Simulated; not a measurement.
# Pu2P2, PBE +U: a self-consistent calculation at fixed positions

Program: an electronic-structure code (development build), plane waves with its own PAW datasets. The cell is a known structure type with other elements put in, at an estimated volume. It was generated, and needn't be a real material.

## Input

Lengths are in Å, energies in eV and positions fractional. Keys for the starting density, mixing and convergence are left out.

```yaml
crystal:
  lattice:
    - [2.92223179, 2.92223179, 0.0]
    - [-2.92223179, 2.92223179, 0.0]
    - [0.0, 0.0, 5.84446357]
  atoms:
    - { symbol: Pu, position: [0.0, 0.0, 0.0], spin: 5.0 }
    - { symbol: Pu, position: [0.5, 0.5, 0.5], spin: 5.0 }
    - { symbol: P, position: [0.0, 0.0, 0.5] }
    - { symbol: P, position: [0.5, 0.5, 0.0] }
kpoints:
  mp_grid: { grid: [4, 4, 3], shift: [0.5, 0.5, 0.0] }
magnetization:
  spin_polarized: true
scf:
  occupations: { method: fermi_dirac, width: 0.0284 }
hamiltonian:
  pseudopotentials: { kind: paw }
  xc: pbe
  hubbard:
    projectors: all-electron-ortho-atomic
    sites: [{ species: Pu, l: f, u_eff: 2.51 }]
basis:
  ecutwfc: 420
```

## Result

- Free energy: -31658.1918 eV per cell, -7914.5480 eV per atom (its zero depends on the PAW datasets)
- Energy extrapolated to zero smearing: -31658.1918 eV per cell
- Valence electrons: 42
- k-points at the start of the run: 6
- Spin: collinear
- Total spin moment of the cell: about 9.8 μB

Electrons near each atom are the smooth valence density's integral over a sphere (radii in Å: Pu 1.40, P 1.39). The spheres may overlap, only waves up to 11 Å⁻¹ are summed, and the values aren't ionic charges. The spin moments are the program's own, from other spheres that don't overlap.

| Atom | Electrons | Spin moment, μB |
|---|---|---|
| Pu 1 | 13.16 | 4.73 |
| Pu 2 | 13.16 | 4.73 |
| P 3 | 4.61 | -0.16 |
| P 4 | 4.61 | -0.16 |

Long-wave Fourier components of the smooth valence density, as the integral over the cell of the density times exp(-iG·r), in electrons:

| h k l | d, Å | Re | Im |
|---|---|---|---|
| 0 1 1 | 3.374 | 12.4 | 0.00 |
| 0 1 -1 | 3.374 | 12.4 | 0.00 |
| 1 0 1 | 3.374 | 12.4 | 0.00 |
| 1 0 -1 | 3.374 | 12.4 | 0.00 |
| 1 1 0 | 2.922 | 17.7 | 0.00 |
| 1 -1 0 | 2.922 | 17.7 | 0.00 |
| 0 0 2 | 2.922 | 17.8 | 0.00 |
| 0 2 0 | 2.066 | 8.46 | 0.00 |
| 2 0 0 | 2.066 | 8.46 | 0.00 |
| 1 1 2 | 2.066 | 8.43 | 0.00 |
| 1 1 -2 | 2.066 | 8.43 | 0.00 |
| 1 -1 2 | 2.066 | 8.43 | 0.00 |
| 1 -1 -2 | 2.066 | 8.43 | 0.00 |
| 1 2 1 | 1.762 | 4.90 | 0.00 |

This state isn't known to be the ground state. An open f shell has many self-consistent states, and a run often ends in a higher one.
